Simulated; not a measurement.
# Pd3Tl3Y3O4I2, r2SCAN: a self-consistent calculation at fixed positions

Program: an electronic-structure code (development build), plane waves with its own PAW datasets. The cell is a stack of two films. It was generated, and needn't be a real material.

## Input

Lengths are in Å, energies in eV and positions fractional. Keys for the starting density, mixing and convergence are left out.

```yaml
crystal:
  lattice:
    - [3.738057, 0.005464, 0.018301]
    - [0.012659, 8.643665, 0.06458]
    - [0.05388, 0.08206, 10.863315]
  atoms:
    - { symbol: Pd, position: [0.064817, 0.885369, 0.509752] }
    - { symbol: Tl, position: [0.611923, 0.042325, 0.38919] }
    - { symbol: Tl, position: [0.627702, 0.653274, 0.508283] }
    - { symbol: Tl, position: [0.629349, 0.514147, 0.076433] }
    - { symbol: Pd, position: [0.577115, 0.889552, 0.123025] }
    - { symbol: Pd, position: [0.668993, 0.374448, 0.338178] }
    - { symbol: "Y", position: [0.148088, 0.18161, 0.171032] }
    - { symbol: "Y", position: [0.182954, 0.303811, 0.516041] }
    - { symbol: "Y", position: [0.147619, 0.681777, 0.270787] }
    - { symbol: O, position: [0.220383, 0.231622, 0.71073] }
    - { symbol: O, position: [0.689901, 0.943703, 0.631595] }
    - { symbol: I, position: [0.678888, 0.470353, 0.828137] }
    - { symbol: I, position: [0.184552, 0.84402, 0.882136] }
    - { symbol: O, position: [0.124032, 0.185952, 0.940291] }
    - { symbol: O, position: [0.685383, 0.140127, 0.775731] }
kpoints:
  mp_grid: { grid: [5, 2, 2], shift: [0.0, 0.5, 0.0] }
magnetization:
  spin_polarized: false
scf:
  occupations: { method: cold, width: 0.0176 }
  lower_state_search: "off"
hamiltonian:
  pseudopotentials: { kind: paw }
  xc: r2scan
basis:
  ecutwfc: 500
```

## Result

- Free energy: -84230.8928 eV per cell, -5615.3929 eV per atom (its zero depends on the PAW datasets)
- Energy extrapolated to zero smearing: -84230.8930 eV per cell
- Valence electrons: 184
- k-points at the start of the run: 10
- Spin: not polarised

Electrons near each atom are the smooth valence density's integral over a sphere (radii in Å: Pd 1.40, Tl 1.40, Y 1.40, O 0.95, I 1.40). The spheres may overlap, only waves up to 11 Å⁻¹ are summed, and the values aren't ionic charges.

| Atom | Electrons |
|---|---|
| Pd 1 | 17.48 |
| Tl 2 | 11.46 |
| Tl 3 | 11.35 |
| Tl 4 | 11.32 |
| Pd 5 | 17.12 |
| Pd 6 | 17.37 |
| Y 7 | 8.71 |
| Y 8 | 8.89 |
| Y 9 | 8.77 |
| O 10 | 5.36 |
| O 11 | 5.40 |
| I 12 | 14.97 |
| I 13 | 14.86 |
| O 14 | 5.29 |
| O 15 | 5.10 |

Long-wave Fourier components of the smooth valence density, as its integral over the cell times exp(-iG·r), in electrons:

| h k l | d, Å | Re | Im |
|---|---|---|---|
| 0 0 1 | 10.862 | -10.7 | -13.4 |
| 0 1 0 | 8.643 | 9.05 | 5.05 |
| 0 1 1 | 6.813 | -4.67 | 4.00 |
| 0 1 -1 | 6.714 | -6.61 | 1.24 |
| 0 0 2 | 5.431 | 9.40 | 14.4 |
| 0 1 2 | 4.630 | 21.2 | 5.98 |
| 0 1 -2 | 4.568 | 0.30 | 33.5 |
| 0 2 0 | 4.322 | 4.66 | 31.4 |
| 0 2 1 | 4.036 | 6.60 | -2.78 |
| 0 2 -1 | 3.995 | 4.98 | -2.58 |
| 1 0 0 | 3.738 | -13.6 | 14.5 |
| 0 0 3 | 3.621 | -33.2 | -6.78 |
| 1 0 1 | 3.545 | 0.01 | 7.17 |
| 1 0 -1 | 3.524 | -15.4 | -16.0 |

This state isn't known to be the ground state.
